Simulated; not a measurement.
# Th2Mg4, r2SCAN: a self-consistent calculation at fixed positions

Program: an electronic-structure code (development build), plane waves with its own PAW datasets. The cell is strained, with displaced atoms. It was generated, and needn't be a real material.

## Input

Lengths are in Å, energies in eV and positions fractional. Keys for the starting density, mixing and convergence are left out.

```yaml
crystal:
  lattice:
    - [-0.077429, 4.070156, 4.257889]
    - [4.190135, 0.001913, 4.178547]
    - [4.312684, 4.113363, -0.120635]
  atoms:
    - { symbol: Th, position: [0.013828, 0.990383, 0.987605] }
    - { symbol: Th, position: [0.250649, 0.247752, 0.26972] }
    - { symbol: Mg, position: [0.623403, 0.609978, 0.636439] }
    - { symbol: Mg, position: [0.130937, 0.625618, 0.611784] }
    - { symbol: Mg, position: [0.622692, 0.609541, 0.143445] }
    - { symbol: Mg, position: [0.631239, 0.13997, 0.619788] }
kpoints:
  mp_grid: { grid: [4, 4, 4], shift: [0.0, 0.5, 0.5] }
magnetization:
  spin_polarized: false
scf:
  occupations: { method: fermi_dirac, width: 0.0156 }
  lower_state_search: "off"
hamiltonian:
  pseudopotentials: { kind: paw }
  xc: r2scan
basis:
  ecutwfc: 500
```

## Result

- Free energy: -34194.4315 eV per cell, -5699.0719 eV per atom (its zero depends on the PAW datasets)
- Energy extrapolated to zero smearing: -34194.4290 eV per cell
- Valence electrons: 64
- k-points at the start of the run: 32
- Spin: not polarised

Electrons near each atom are the smooth valence density's integral over a sphere (radii in Å: Th 1.40, Mg 1.40). The spheres may overlap, only waves up to 11 Å⁻¹ are summed, and the values aren't ionic charges.

| Atom | Electrons |
|---|---|
| Th 1 | 8.48 |
| Th 2 | 8.49 |
| Mg 3 | 9.04 |
| Mg 4 | 9.04 |
| Mg 5 | 9.03 |
| Mg 6 | 9.05 |

Long-wave Fourier components of the smooth valence density, as its integral over the cell times exp(-iG·r), in electrons:

| h k l | d, Å | Re | Im |
|---|---|---|---|
| 0 0 1 | 4.976 | -6.47 | 4.19 |
| 1 0 0 | 4.907 | -4.74 | 3.75 |
| 1 1 1 | 4.796 | -4.33 | -3.68 |
| 0 1 0 | 4.793 | -6.22 | 3.36 |
| 0 1 1 | 4.286 | 1.46 | 1.68 |
| 1 1 0 | 4.275 | 3.21 | -0.22 |
| 1 0 1 | 4.090 | -0.06 | 0.72 |
| 1 0 -1 | 3.100 | 7.84 | -0.17 |
| 1 1 2 | 2.975 | 7.05 | 1.14 |
| 0 1 -1 | 2.970 | 7.19 | 0.38 |
| 1 2 1 | 2.959 | 7.21 | 1.44 |
| 1 -1 0 | 2.944 | 6.95 | -1.90 |
| 2 1 1 | 2.942 | 6.88 | -1.77 |
| 0 1 2 | 2.616 | 12.5 | 12.5 |

This state isn't known to be the ground state.
